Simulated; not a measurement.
# In2Co2O5F, PBE +U: a self-consistent calculation at fixed positions

Program: an electronic-structure code (development build), plane waves with its own PAW datasets. The cell is a crystal's, with a point defect. It was generated, and needn't be a real material.

## Input

Lengths are in Å, energies in eV and positions fractional. Keys for the starting density, mixing and convergence are left out.

```yaml
crystal:
  lattice:
    - [3.163586, 0.026032, -0.061737]
    - [-1.559249, 2.842902, 0.008979]
    - [-0.225925, -0.092496, 12.368719]
  atoms:
    - { symbol: In, position: [0.011302, 0.014755, 0.999444] }
    - { symbol: In, position: [0.02466, 0.046349, 0.49565] }
    - { symbol: Co, position: [0.664181, 0.333085, 0.253707] }
    - { symbol: Co, position: [0.353336, 0.663439, 0.747901] }
    - { symbol: O, position: [0.711196, 0.405021, 0.079762] }
    - { symbol: O, position: [0.317305, 0.713421, 0.588983] }
    - { symbol: F, position: [0.731176, 0.367742, 0.409379] }
    - { symbol: O, position: [0.43822, 0.722371, 0.926848] }
    - { symbol: O, position: [0.033896, 0.055165, 0.254013] }
    - { symbol: O, position: [0.001123, 0.01799, 0.742385] }
  symmetry: { detect: false, time_reversal: true }
kpoints:
  mp_grid: { grid: [6, 6, 2], shift: [0.5, 0.5, 0.0] }
magnetization:
  spin_polarized: true
scf:
  occupations: { method: fermi_dirac }
  lower_state_search: "off"
hamiltonian:
  pseudopotentials: { kind: paw }
  xc: pbe
  hubbard:
    projectors: all-electron-ortho-atomic
    sites: [{ species: Co, l: d, u_eff: 5.3 }]
basis:
  ecutwfc: 420
```

## Result

- Free energy: -25082.9453 eV per cell, -2508.2945 eV per atom (its zero depends on the PAW datasets)
- Energy extrapolated to zero smearing: -25082.8869 eV per cell
- Valence electrons: 97
- k-points at the start of the run: 36
- Spin: collinear
- Total spin moment of the cell: about 5.2 μB

Electrons near each atom are the smooth valence density's integral over a sphere (radii in Å: In 1.40, Co 1.39, O 0.95, F 0.96). The spheres may overlap, only waves up to 11 Å⁻¹ are summed, and the values aren't ionic charges. The spin moments are the program's own, from other spheres that don't overlap.

| Atom | Electrons | Spin moment, μB |
|---|---|---|
| In 1 | 12.29 | -0.01 |
| In 2 | 11.75 | 0.00 |
| Co 3 | 17.53 | 2.26 |
| Co 4 | 17.25 | 2.30 |
| O 5 | 5.72 | -0.13 |
| O 6 | 5.68 | 0.00 |
| F 7 | 6.83 | 0.03 |
| O 8 | 5.80 | -0.11 |
| O 9 | 5.82 | 0.05 |
| O 10 | 5.76 | 0.05 |

Long-wave Fourier components of the smooth valence density, as its integral over the cell times exp(-iG·r), in electrons:

| h k l | d, Å | Re | Im |
|---|---|---|---|
| 0 0 1 | 12.361 | -1.27 | -1.08 |
| 0 0 2 | 6.181 | -8.55 | 1.27 |
| 0 0 3 | 4.120 | 5.53 | -1.50 |
| 0 0 4 | 3.090 | 39.9 | 1.60 |
| 0 1 0 | 2.855 | 1.35 | -2.71 |
| 0 1 -1 | 2.791 | 29.3 | 0.32 |
| 1 0 0 | 2.785 | 1.79 | 2.02 |
| 0 1 1 | 2.773 | -28.7 | 5.51 |
| 1 -1 0 | 2.748 | 3.07 | 1.60 |
| 1 0 -1 | 2.740 | -28.7 | 4.57 |
| 1 -1 -1 | 2.697 | 31.8 | -0.97 |
| 1 0 1 | 2.693 | 23.6 | -1.44 |
| 1 -1 1 | 2.668 | -24.5 | 2.21 |
| 0 1 -2 | 2.607 | 10.0 | 0.70 |

This state isn't known to be the ground state.
